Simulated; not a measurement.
# Ba2Sb2Li2, r2SCAN: a self-consistent calculation at fixed positions

Program: an electronic-structure code (development build), plane waves with its own PAW datasets. The cell matches entry 2200086 of the Crystallography Open Database, at 1.041 times its volume per atom.

## Input

Lengths are in Å, energies in eV and positions fractional. Keys for the starting density, mixing and convergence are left out.

```yaml
crystal:
  lattice:
    - [4.964559, 0.0, 0.0]
    - [-2.482279, 4.299438, 0.0]
    - [0.0, 0.0, 9.136118]
  atoms:
    - { symbol: Ba, position: [0.0, 0.0, 0.0] }
    - { symbol: Ba, position: [0.0, 0.0, 0.5] }
    - { symbol: Sb, position: [0.6667, 0.3333, 0.25] }
    - { symbol: Sb, position: [0.3334, 0.6667, 0.75] }
    - { symbol: Li, position: [0.3333, 0.6667, 0.25] }
    - { symbol: Li, position: [0.6666, 0.3333, 0.75] }
kpoints:
  mp_grid: { grid: [4, 4, 2], shift: [0.0, 0.0, 0.5] }
magnetization:
  spin_polarized: false
scf:
  occupations: { method: fermi_dirac }
  lower_state_search: "off"
hamiltonian:
  pseudopotentials: { kind: paw }
  xc: r2scan
basis:
  ecutwfc: 500
```

## Result

- Free energy: -25344.3216 eV per cell, -4224.0536 eV per atom (its zero depends on the PAW datasets)
- Energy extrapolated to zero smearing: -25344.3214 eV per cell
- Valence electrons: 56
- k-points at the start of the run: 7
- Spin: not polarised

Electrons near each atom are the smooth valence density's integral over a sphere (radii in Å: Ba 1.40, Sb 1.40, Li 1.40). The spheres may overlap, only waves up to 11 Å⁻¹ are summed, and the values aren't ionic charges.

| Atom | Electrons |
|---|---|
| Ba 1 | 7.33 |
| Ba 2 | 7.33 |
| Sb 3 | 13.20 |
| Sb 4 | 13.20 |
| Li 5 | 2.59 |
| Li 6 | 2.59 |

Long-wave Fourier components of the smooth valence density, as its integral over the cell times exp(-iG·r), in electrons:

| h k l | d, Å | Re | Im |
|---|---|---|---|
| 0 0 2 | 4.568 | -16.4 | 0.00 |
| 0 1 0 | 4.299 | -2.53 | 0.00 |
| 1 -1 0 | 4.299 | -2.54 | 0.00 |
| 1 0 0 | 4.299 | -2.54 | 0.00 |
| 0 1 1 | 3.890 | -15.2 | 0.00 |
| 0 1 -1 | 3.890 | 15.2 | 0.00 |
| 1 -1 1 | 3.890 | -15.2 | 0.01 |
| 1 -1 -1 | 3.890 | 15.2 | -0.01 |
| 1 0 1 | 3.890 | 15.2 | -0.01 |
| 1 0 -1 | 3.890 | -15.2 | 0.01 |
| 0 1 2 | 3.131 | 18.4 | 0.00 |
| 0 1 -2 | 3.131 | 18.4 | 0.00 |
| 1 0 2 | 3.131 | 18.5 | 0.00 |
| 1 0 -2 | 3.131 | 18.5 | 0.00 |

This state isn't known to be the ground state.
